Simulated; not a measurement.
# DyP, r2SCAN +U with spin-orbit coupling: a self-consistent calculation at fixed positions

Program: an electronic-structure code (development build), plane waves with its own PAW datasets. The cell is a known structure type with other elements put in, at an estimated volume, with no exact symmetry. It was generated, and needn't be a real material.

## Input

Lengths are in Å, energies in eV and positions fractional. Keys for the starting density, mixing and convergence are left out.

```yaml
crystal:
  lattice:
    - [0.0, 2.8750688, 2.8750688]
    - [2.8750688, 0.0, 2.8750688]
    - [2.8750688, 2.8750688, 0.0]
  atoms:
    - { symbol: Dy, position: [0.997372077, 0.990563619, 0.021049081] }
    - { symbol: P, position: [0.478052002, 0.528938425, 0.506465039] }
kpoints:
  mp_grid: { grid: [5, 5, 5], shift: [0.0, 0.0, 0.0] }
magnetization:
  noncollinear: true
  spin_orbit: true
scf:
  occupations: { method: fermi_dirac, width: 0.0151 }
hamiltonian:
  pseudopotentials: { kind: paw_fr }
  xc: r2scan
  hubbard:
    projectors: all-electron-ortho-atomic
    sites: [{ species: Dy, l: f, u_eff: 4.76 }]
basis:
  ecutwfc: 500
```

## Result

- Free energy: -11354.0821 eV per cell, -5677.0411 eV per atom (its zero depends on the PAW datasets)
- Energy extrapolated to zero smearing: -11354.0792 eV per cell
- Valence electrons: 25
- k-points at the start of the run: 63
- Spin: spinor wavefunctions, with every site's spin moment under 0.01 μB

Electrons near each atom are the smooth valence density's integral over a sphere (radii in Å: Dy 1.40, P 1.39). The spheres may overlap, only waves up to 11 Å⁻¹ are summed, and the values aren't ionic charges.

| Atom | Electrons |
|---|---|
| Dy 1 | 17.79 |
| P 2 | 4.57 |

Eigenvalues of the Hubbard occupation matrices (spin and orbital together):

- Dy 1 4f: 0.00 0.00 0.01 0.01 0.69 0.69 1.00 1.00 1.00 1.00 1.00 1.00 1.00 1.00

Long-wave Fourier components of the smooth valence density, as the integral over the cell of the density times exp(-iG·r), in electrons:

| h k l | d, Å | Re | Im |
|---|---|---|---|
| 0 0 1 | 3.320 | 11.1 | -1.69 |
| 0 1 0 | 3.320 | 11.2 | 1.23 |
| 1 0 0 | 3.320 | 11.2 | -0.10 |
| 1 1 1 | 3.320 | 11.2 | -0.57 |
| 0 1 1 | 2.875 | 13.8 | -1.27 |
| 1 0 1 | 2.875 | 13.8 | -1.23 |
| 1 1 0 | 2.875 | 13.8 | 0.84 |
| 1 2 1 | 2.033 | 9.11 | -0.06 |
| 2 1 1 | 2.033 | 9.10 | -0.33 |
| 0 1 -1 | 2.033 | 8.95 | 1.63 |
| 1 0 -1 | 2.033 | 9.01 | 1.36 |
| 1 1 2 | 2.033 | 8.96 | -1.69 |
| 1 -1 0 | 2.033 | 9.08 | -0.27 |
| 1 1 -1 | 1.734 | 7.01 | 1.47 |

A later search on this cell and these settings reached a lower state, so the state above isn't the ground state. An open f shell has many self-consistent states, and a run often ends in a higher one.
